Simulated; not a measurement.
# O6B2Tl6, PBEsol: a self-consistent calculation at fixed positions

Program: an electronic-structure code (development build), plane waves with its own PAW datasets. The cell is strained, with displaced atoms. It was generated, and needn't be a real material.

## Input

Lengths are in Å, energies in eV and positions fractional. Keys for the starting density, mixing and convergence are left out.

```yaml
crystal:
  lattice:
    - [8.895501, -0.069474, -0.016751]
    - [-4.507917, 8.427981, -0.022686]
    - [-0.006818, -0.014598, 3.719898]
  atoms:
    - { symbol: O, position: [0.568937, 0.16052, 0.24194] }
    - { symbol: O, position: [0.409461, 0.571109, 0.739389] }
    - { symbol: O, position: [0.847024, 0.417374, 0.243855] }
    - { symbol: O, position: [0.426171, 0.840989, 0.753747] }
    - { symbol: O, position: [0.581245, 0.423172, 0.261243] }
    - { symbol: O, position: [0.16953, 0.591132, 0.747723] }
    - { symbol: B, position: [0.67301, 0.339968, 0.247502] }
    - { symbol: B, position: [0.331825, 0.667412, 0.735744] }
    - { symbol: Tl, position: [0.293848, 0.354376, 0.269353] }
    - { symbol: Tl, position: [0.93974, 0.297757, 0.742893] }
    - { symbol: Tl, position: [0.650872, 0.947225, 0.2596] }
    - { symbol: Tl, position: [0.708274, 0.650331, 0.752973] }
    - { symbol: Tl, position: [0.057752, 0.69916, 0.231931] }
    - { symbol: Tl, position: [0.355985, 0.063468, 0.764052] }
kpoints:
  mp_grid: { grid: [3, 2, 5], shift: [0.5, 0.0, 0.0] }
magnetization:
  spin_polarized: false
scf:
  occupations: { method: fermi_dirac }
  lower_state_search: "off"
hamiltonian:
  pseudopotentials: { kind: paw }
  xc: pbesol
basis:
  ecutwfc: 420
```

## Result

- Free energy: -71446.9032 eV per cell, -5103.3502 eV per atom (its zero depends on the PAW datasets)
- Energy extrapolated to zero smearing: -71446.9031 eV per cell
- Valence electrons: 120
- k-points at the start of the run: 16
- Spin: not polarised

Electrons near each atom are the smooth valence density's integral over a sphere (radii in Å: O 0.95, B 1.15, Tl 1.40). The spheres may overlap, only waves up to 11 Å⁻¹ are summed, and the values aren't ionic charges.

| Atom | Electrons |
|---|---|
| O 1 | 5.68 |
| O 2 | 5.77 |
| O 3 | 5.81 |
| O 4 | 5.70 |
| O 5 | 5.78 |
| O 6 | 5.90 |
| B 7 | 4.90 |
| B 8 | 5.49 |
| Tl 9 | 11.21 |
| Tl 10 | 11.19 |
| Tl 11 | 11.18 |
| Tl 12 | 11.18 |
| Tl 13 | 11.19 |
| Tl 14 | 11.19 |

Long-wave Fourier components of the smooth valence density, as the integral over the cell of the density times exp(-iG·r), in electrons:

| h k l | d, Å | Re | Im |
|---|---|---|---|
| 0 1 0 | 8.392 | -16.1 | -0.47 |
| 1 -1 0 | 7.909 | -15.9 | 0.25 |
| 1 0 0 | 7.811 | -15.2 | -0.27 |
| 1 -2 0 | 4.768 | -12.2 | -0.03 |
| 1 1 0 | 4.704 | -14.0 | 1.55 |
| 2 -1 0 | 4.447 | -12.7 | 0.42 |
| 0 2 0 | 4.196 | -1.66 | -0.99 |
| 2 -2 0 | 3.954 | -1.23 | -0.41 |
| 2 0 0 | 3.905 | -2.21 | 1.61 |
| 0 0 1 | 3.720 | -0.37 | 0.13 |
| 0 1 -1 | 3.410 | 13.4 | 1.06 |
| 0 1 1 | 3.391 | -10.9 | 1.47 |
| 1 0 -1 | 3.368 | -10.8 | 0.54 |
| 1 -1 1 | 3.366 | -13.3 | -2.60 |

This state isn't known to be the ground state.
